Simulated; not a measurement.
# ZrNF3, revPBE: a self-consistent calculation at fixed positions

Program: an electronic-structure code (development build), plane waves with its own PAW datasets. The cell is a known structure type with other elements put in, at an estimated volume. It was generated, and needn't be a real material.

## Input

Lengths are in Å, energies in eV and positions fractional. Keys for the starting density, mixing and convergence are left out.

```yaml
crystal:
  lattice:
    - [2.568437, 1.482887, 2.857251]
    - [-2.568437, 1.482887, 2.857251]
    - [0.0, -2.965774, 2.857251]
  atoms:
    - { symbol: Zr, position: [0.0, 0.0, 0.0] }
    - { symbol: "N", position: [0.405, 0.405, 0.405] }
    - { symbol: F, position: [0.565, 0.172, 0.565] }
    - { symbol: F, position: [0.565, 0.565, 0.172] }
    - { symbol: F, position: [0.172, 0.565, 0.565] }
kpoints:
  mp_grid: { grid: [5, 5, 5], shift: [0.0, 0.0, 0.0] }
magnetization:
  spin_polarized: false
scf:
  occupations: { method: fermi_dirac }
  lower_state_search: "off"
hamiltonian:
  pseudopotentials: { kind: paw }
  xc: revpbe
basis:
  ecutwfc: 420
```

## Result

- Free energy: -6984.2551 eV per cell, -1396.8510 eV per atom (its zero depends on the PAW datasets)
- Energy extrapolated to zero smearing: -6984.1954 eV per cell
- Valence electrons: 38
- k-points at the start of the run: 19
- Spin: not polarised

Electrons near each atom are the smooth valence density's integral over a sphere (radii in Å: Zr 1.40, N 1.02, F 0.96). The spheres may overlap, only waves up to 11 Å⁻¹ are summed, and the values aren't ionic charges.

| Atom | Electrons |
|---|---|
| Zr 1 | 10.02 |
| N 2 | 8.02 |
| F 3 | 7.17 |
| F 4 | 7.17 |
| F 5 | 7.17 |

Long-wave Fourier components of the smooth valence density, as its integral over the cell times exp(-iG·r), in electrons:

| h k l | d, Å | Re | Im |
|---|---|---|---|
| 1 0 0 | 3.949 | -3.24 | -2.72 |
| 0 0 1 | 3.949 | -3.24 | -2.72 |
| 0 1 0 | 3.949 | -3.24 | -2.72 |
| 1 0 1 | 3.087 | 9.78 | 9.68 |
| 0 1 1 | 3.087 | 9.78 | 9.68 |
| 1 1 0 | 3.087 | 9.78 | 9.68 |
| 1 1 1 | 2.857 | 1.34 | -17.2 |
| 1 -1 0 | 2.568 | 4.96 | 0.00 |
| 0 1 -1 | 2.568 | 4.96 | 0.00 |
| 1 0 -1 | 2.568 | 4.96 | 0.00 |
| 1 -1 1 | 2.153 | 9.93 | -7.76 |
| 1 -1 -1 | 2.153 | 9.93 | 7.76 |
| 1 1 -1 | 2.153 | 9.93 | -7.76 |
| 2 0 0 | 1.974 | 7.13 | -7.09 |

This state isn't known to be the ground state.
